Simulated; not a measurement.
# RuSe, a composed functional: a self-consistent calculation at fixed positions

Program: an electronic-structure code (development build), plane waves with its own PAW datasets. The cell is a known structure type with other elements put in, at an estimated volume. It was generated, and needn't be a real material.

## Input

Lengths are in Å, energies in eV and positions fractional. Keys for the starting density, mixing and convergence are left out.

```yaml
crystal:
  lattice:
    - [3.331674, 0.0, 0.0]
    - [0.0, 3.331674, 0.0]
    - [0.0, 0.0, 3.331674]
  atoms:
    - { symbol: Ru, position: [0.5, 0.5, 0.5], spin: 2.0 }
    - { symbol: Se, position: [0.0, 0.0, 0.0] }
kpoints:
  mp_grid: { grid: [5, 5, 5], shift: [0, 0, 0] }
magnetization:
  spin_polarized: true
scf:
  occupations: { method: methfessel_paxton, width: 0.0357 }
hamiltonian:
  pseudopotentials: { kind: paw }
  xc:
    exchange: pbe
    correlation: pbe
    exx: { coeff: 0.467, omega: 0.28 }
basis:
  ecutwfc: 420
```

## Result

- Free energy: -11353.3149 eV per cell, -5676.6574 eV per atom (its zero depends on the PAW datasets)
- Energy extrapolated to zero smearing: -11353.3148 eV per cell
- Valence electrons: 32
- k-points at the start of the run: 10
- Spin: collinear
- Total spin moment of the cell: about 2.0 μB

Electrons near each atom are the smooth valence density's integral over a sphere (radii in Å: Ru 1.40, Se 1.40). The spheres may overlap, only waves up to 11 Å⁻¹ are summed, and the values aren't ionic charges. The spin moments are the program's own, from other spheres that don't overlap.

| Atom | Electrons | Spin moment, μB |
|---|---|---|
| Ru 1 | 14.67 | 2.19 |
| Se 2 | 14.99 | -0.34 |

Long-wave Fourier components of the smooth valence density, as its integral over the cell times exp(-iG·r), in electrons:

| h k l | d, Å | Re | Im |
|---|---|---|---|
| 0 0 1 | 3.332 | 1.04 | 0.00 |
| 0 1 0 | 3.332 | 1.04 | 0.00 |
| 1 0 0 | 3.332 | 1.04 | 0.00 |
| 0 1 1 | 2.356 | 16.4 | 0.00 |
| 0 1 -1 | 2.356 | 16.4 | 0.00 |
| 1 0 1 | 2.356 | 16.4 | 0.00 |
| 1 0 -1 | 2.356 | 16.4 | 0.00 |
| 1 1 0 | 2.356 | 16.4 | 0.00 |
| 1 -1 0 | 2.356 | 16.4 | 0.00 |
| 1 1 1 | 1.923 | 2.05 | 0.00 |
| 1 1 -1 | 1.923 | 2.05 | 0.00 |
| 1 -1 1 | 1.923 | 2.05 | 0.00 |
| 1 -1 -1 | 1.923 | 2.05 | 0.00 |
| 0 0 2 | 1.666 | 10.6 | 0.00 |

This state isn't known to be the ground state.
